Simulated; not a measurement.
# Sr3Er3In3, a composed functional: a self-consistent calculation at fixed positions

Program: an electronic-structure code (development build), plane waves with its own PAW datasets. The cell is a known structure type with other elements put in, then strained and with its atoms displaced. It was generated, and needn't be a real material.

## Input

Lengths are in Å, energies in eV and positions fractional. Keys for the starting density, mixing and convergence are left out.

```yaml
crystal:
  lattice:
    - [8.173878, 0.022778, 0.033114]
    - [-4.067213, 7.074475, -0.049334]
    - [0.016581, -0.018951, 4.110544]
  atoms:
    - { symbol: Sr, position: [0.333645, 0.66726, 0.011875] }
    - { symbol: Sr, position: [0.692517, 0.352339, 0.013506] }
    - { symbol: Er, position: [0.56995, 0.008062, 0.548652] }
    - { symbol: Er, position: [0.452464, 0.437713, 0.514621] }
    - { symbol: Er, position: [0.017577, 0.588574, 0.468988] }
    - { symbol: Sr, position: [0.994191, 0.039234, 0.470516] }
    - { symbol: In, position: [0.233153, 0.002634, 0.008537] }
    - { symbol: In, position: [0.750828, 0.778724, 0.992172] }
    - { symbol: In, position: [0.998178, 0.268641, 0.001628] }
kpoints:
  mp_grid: { grid: [3, 3, 5], shift: [0.0, 0.5, 0.0] }
magnetization:
  spin_polarized: false
scf:
  occupations: { method: fermi_dirac }
  lower_state_search: "off"
hamiltonian:
  pseudopotentials: { kind: paw }
  xc:
    exchange: { pbe: { weight: 1.0, kappa: 0.566, mu: 0.2011 } }
    correlation: { pbe: { weight: 1.0, beta: 0.0422 } }
basis:
  ecutwfc: 420
```

## Result

- Free energy: -63587.2359 eV per cell, -7065.2484 eV per atom (its zero depends on the PAW datasets)
- Energy extrapolated to zero smearing: -63586.3753 eV per cell
- Valence electrons: 135
- k-points at the start of the run: 23
- Spin: not polarised

Electrons near each atom are the smooth valence density's integral over a sphere (radii in Å: Sr 1.40, Er 1.40, In 1.40). The spheres may overlap, only waves up to 11 Å⁻¹ are summed, and the values aren't ionic charges.

| Atom | Electrons |
|---|---|
| Sr 1 | 8.34 |
| Sr 2 | 8.34 |
| Er 3 | 20.08 |
| Er 4 | 20.07 |
| Er 5 | 20.10 |
| Sr 6 | 8.41 |
| In 7 | 11.58 |
| In 8 | 11.62 |
| In 9 | 11.73 |

Long-wave Fourier components of the smooth valence density, as its integral over the cell times exp(-iG·r), in electrons:

| h k l | d, Å | Re | Im |
|---|---|---|---|
| 1 0 0 | 7.098 | -3.24 | 1.53 |
| 0 1 0 | 7.086 | -4.28 | 0.13 |
| 1 -1 0 | 7.063 | -5.98 | 1.67 |
| 0 0 1 | 4.110 | -15.4 | 1.11 |
| 1 1 0 | 4.100 | -6.38 | 9.21 |
| 2 -1 0 | 4.087 | -15.2 | -4.34 |
| 1 -2 0 | 4.080 | -8.70 | 11.1 |
| 1 -1 1 | 3.571 | 6.81 | 2.24 |
| 0 1 -1 | 3.570 | 9.13 | -5.23 |
| 1 0 1 | 3.561 | 10.2 | -9.47 |
| 1 0 -1 | 3.553 | 15.7 | 9.92 |
| 2 0 0 | 3.549 | 29.3 | -6.86 |
| 0 2 0 | 3.543 | 27.1 | -2.00 |
| 0 1 1 | 3.541 | 12.4 | 5.27 |

This state isn't known to be the ground state.
